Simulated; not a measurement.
# Ca3V2O8, a composed functional: a self-consistent calculation at fixed positions

Program: an electronic-structure code (development build), plane waves with its own PAW datasets. The cell is disordered. It was generated, and needn't be a real material.

## Input

Lengths are in Å, energies in eV and positions fractional. Keys for the starting density, mixing and convergence are left out.

```yaml
crystal:
  lattice:
    - [6.303786, -0.408546, -0.580824]
    - [-0.352775, 4.272127, -0.641338]
    - [0.548135, 0.358276, 6.748306]
  atoms:
    - { symbol: Ca, position: [0.423977, 0.429326, 0.876491] }
    - { symbol: Ca, position: [0.392507, 0.970775, 0.215965] }
    - { symbol: Ca, position: [0.724926, 0.85168, 0.564435] }
    - { symbol: V, position: [0.927553, 0.695007, 0.17469] }
    - { symbol: V, position: [0.960298, 0.427657, 0.779311] }
    - { symbol: O, position: [0.541018, 0.307304, 0.539949] }
    - { symbol: O, position: [0.843375, 0.194686, 0.274252] }
    - { symbol: O, position: [0.203074, 0.463252, 0.305944] }
    - { symbol: O, position: [0.18368, 0.093956, 0.628055] }
    - { symbol: O, position: [0.713188, 0.234199, 0.050671] }
    - { symbol: O, position: [0.481164, 0.50453, 0.341398] }
    - { symbol: O, position: [0.335996, 0.678013, 0.537409] }
    - { symbol: O, position: [0.07569, 0.11857, 0.392547] }
kpoints:
  mp_grid: { grid: [3, 4, 3], shift: [0.0, 0.5, 0.5] }
magnetization:
  spin_polarized: false
scf:
  occupations: { method: fermi_dirac, width: 0.0112 }
  lower_state_search: "off"
hamiltonian:
  pseudopotentials: { kind: paw }
  xc:
    exchange: { pbe: { weight: 1.0, kappa: 0.553, mu: 0.2346 } }
    correlation: { pbe: { weight: 1.0, beta: 0.0887 } }
basis:
  ecutwfc: 420
```

## Result

- Free energy: -15769.0593 eV per cell, -1213.0046 eV per atom (its zero depends on the PAW datasets)
- Energy extrapolated to zero smearing: -15769.0552 eV per cell
- Valence electrons: 104
- k-points at the start of the run: 18
- Spin: not polarised

Electrons near each atom are the smooth valence density's integral over a sphere (radii in Å: Ca 1.40, V 1.40, O 0.95). The spheres may overlap, only waves up to 11 Å⁻¹ are summed, and the values aren't ionic charges.

| Atom | Electrons |
|---|---|
| Ca 1 | 8.49 |
| Ca 2 | 8.56 |
| Ca 3 | 8.58 |
| V 4 | 11.76 |
| V 5 | 11.66 |
| O 6 | 5.49 |
| O 7 | 5.46 |
| O 8 | 5.46 |
| O 9 | 5.38 |
| O 10 | 5.47 |
| O 11 | 5.50 |
| O 12 | 5.39 |
| O 13 | 5.46 |

Long-wave Fourier components of the smooth valence density, as its integral over the cell times exp(-iG·r), in electrons:

| h k l | d, Å | Re | Im |
|---|---|---|---|
| 0 0 1 | 6.742 | -12.4 | -11.9 |
| 1 0 0 | 6.287 | 2.90 | 0.07 |
| 1 0 -1 | 4.663 | 4.86 | 7.67 |
| 1 0 1 | 4.535 | 4.68 | 6.37 |
| 0 1 0 | 4.274 | -11.6 | -8.54 |
| 0 1 -1 | 3.793 | -13.3 | 5.64 |
| 1 -1 0 | 3.775 | 0.35 | 0.81 |
| 0 1 1 | 3.450 | -0.88 | -9.62 |
| 1 -1 1 | 3.406 | -15.7 | -7.70 |
| 0 0 2 | 3.371 | -11.7 | -3.63 |
| 1 1 0 | 3.334 | 0.57 | 3.04 |
| 1 -1 -1 | 3.193 | -9.07 | -11.5 |
| 2 0 0 | 3.143 | 7.98 | 14.5 |
| 1 1 -1 | 3.110 | -8.61 | 8.69 |

This state isn't known to be the ground state.
